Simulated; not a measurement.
# SrF6Cr, PBE +U: a self-consistent calculation at fixed positions

Program: an electronic-structure code (development build), plane waves with its own PAW datasets. The cell is strained, with displaced atoms. It was generated, and needn't be a real material.

## Input

Lengths are in Å, energies in eV and positions fractional. Keys for the starting density, mixing and convergence are left out.

```yaml
crystal:
  lattice:
    - [3.629609, 2.096203, 2.336884]
    - [-3.629485, 2.095453, 2.337363]
    - [-0.000587, -4.193187, 2.338497]
  atoms:
    - { symbol: Sr, position: [0.499318, 0.492356, 0.520462] }
    - { symbol: F, position: [0.29017, 0.879163, 0.279744] }
    - { symbol: F, position: [0.232947, 0.234981, 0.87817] }
    - { symbol: F, position: [0.874783, 0.283905, 0.267526] }
    - { symbol: F, position: [0.713244, 0.14182, 0.745983] }
    - { symbol: F, position: [0.127494, 0.722868, 0.75825] }
    - { symbol: F, position: [0.724796, 0.741434, 0.127047] }
    - { symbol: Cr, position: [0.041655, 0.969187, 0.012399], spin: -3.0 }
kpoints:
  mp_grid: { grid: [4, 4, 4], shift: [0.0, 0.0, 0.0] }
magnetization:
  spin_polarized: true
scf:
  occupations: { method: fermi_dirac }
  lower_state_search: "off"
hamiltonian:
  pseudopotentials: { kind: paw }
  xc: pbe
  hubbard:
    projectors: all-electron-ortho-atomic
    sites: [{ species: Cr, l: d, u_eff: 1.55 }]
basis:
  ecutwfc: 420
```

## Result

- Free energy: -11776.5977 eV per cell, -1472.0747 eV per atom (its zero depends on the PAW datasets)
- Valence electrons: 66
- Spin: collinear
- Total spin moment of the cell: about -2.0 μB

Electrons near each atom are the smooth valence density's integral over a sphere (radii in Å: Sr 1.40, F 0.96, Cr 1.40). The spheres may overlap, only waves up to 11 Å⁻¹ are summed, and the values aren't ionic charges. The spin moments are the program's own, from other spheres that don't overlap.

| Atom | Electrons | Spin moment, μB |
|---|---|---|
| Sr 1 | 7.95 | 0.00 |
| F 2 | 6.73 | -0.02 |
| F 3 | 6.74 | 0.01 |
| F 4 | 6.66 | 0.02 |
| F 5 | 6.67 | 0.03 |
| F 6 | 6.77 | -0.04 |
| F 7 | 6.67 | 0.03 |
| Cr 8 | 15.06 | -1.56 |

Eigenvalues of the Hubbard occupation matrices (spin up; spin down):

- Cr 8 3d: 0.15 0.16 0.20 0.27 0.29; 0.33 0.35 0.36 0.96 0.97

Long-wave Fourier components of the smooth valence density, as its integral over the cell times exp(-iG·r), in electrons:

| h k l | d, Å | Re | Im |
|---|---|---|---|
| 0 0 1 | 4.683 | 11.8 | -0.05 |
| 0 1 0 | 4.681 | 10.8 | 1.19 |
| 1 0 0 | 4.681 | 9.69 | -2.76 |
| 1 0 -1 | 3.631 | 10.0 | -2.09 |
| 0 1 -1 | 3.630 | 9.18 | 3.49 |
| 1 -1 0 | 3.630 | 6.01 | -4.63 |
| 0 1 1 | 3.063 | 18.3 | 1.28 |
| 1 0 1 | 3.062 | 18.2 | -2.58 |
| 1 1 0 | 3.062 | 15.5 | -3.32 |
| 1 -1 -1 | 2.869 | 11.5 | -2.82 |
| 1 1 -1 | 2.869 | 14.0 | -1.95 |
| 1 -1 1 | 2.869 | 13.2 | -3.81 |
| 0 0 2 | 2.341 | -7.31 | 0.95 |
| 0 2 0 | 2.340 | -8.12 | 2.29 |

This state isn't known to be the ground state.
